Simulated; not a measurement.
# AsLa, r2SCAN: a self-consistent calculation at fixed positions

Program: an electronic-structure code (development build), plane waves with its own PAW datasets. The cell is a known structure type with other elements put in, at an estimated volume. It was generated, and needn't be a real material.

## Input

Lengths are in Å, energies in eV and positions fractional. Keys for the starting density, mixing and convergence are left out.

```yaml
crystal:
  lattice:
    - [0.0, 3.128176, 3.128176]
    - [3.128176, 0.0, 3.128176]
    - [3.128176, 3.128176, 0.0]
  atoms:
    - { symbol: As, position: [0.5, 0.5, 0.5] }
    - { symbol: La, position: [0.0, 0.0, 0.0] }
kpoints:
  mp_grid: { grid: [5, 5, 5], shift: [0.0, 0.0, 0.0] }
magnetization:
  spin_polarized: false
scf:
  occupations: { method: fermi_dirac }
  lower_state_search: "off"
hamiltonian:
  pseudopotentials: { kind: paw }
  xc: r2scan
basis:
  ecutwfc: 500
```

## Result

- Free energy: -11132.9122 eV per cell, -5566.4561 eV per atom (its zero depends on the PAW datasets)
- Energy extrapolated to zero smearing: -11132.9074 eV per cell
- Valence electrons: 26
- k-points at the start of the run: 10
- Spin: not polarised

Electrons near each atom are the smooth valence density's integral over a sphere (radii in Å: As 1.40, La 1.40). The spheres may overlap, only waves up to 11 Å⁻¹ are summed, and the values aren't ionic charges.

| Atom | Electrons |
|---|---|
| As 1 | 14.19 |
| La 2 | 8.11 |

Long-wave Fourier components of the smooth valence density, as its integral over the cell times exp(-iG·r), in electrons:

| h k l | d, Å | Re | Im |
|---|---|---|---|
| 0 0 1 | 3.612 | -6.16 | 0.00 |
| 0 1 0 | 3.612 | -6.16 | 0.00 |
| 1 0 0 | 3.612 | -6.16 | 0.00 |
| 1 1 1 | 3.612 | -6.16 | 0.00 |
| 0 1 1 | 3.128 | 14.7 | 0.00 |
| 1 0 1 | 3.128 | 14.7 | 0.00 |
| 1 1 0 | 3.128 | 14.7 | 0.00 |
| 1 2 1 | 2.212 | 9.83 | 0.00 |
| 2 1 1 | 2.212 | 9.83 | 0.00 |
| 0 1 -1 | 2.212 | 9.83 | 0.00 |
| 1 0 -1 | 2.212 | 9.83 | 0.00 |
| 1 1 2 | 2.212 | 9.83 | 0.00 |
| 1 -1 0 | 2.212 | 9.83 | 0.00 |
| 0 1 2 | 1.886 | -5.49 | 0.00 |

This state isn't known to be the ground state.
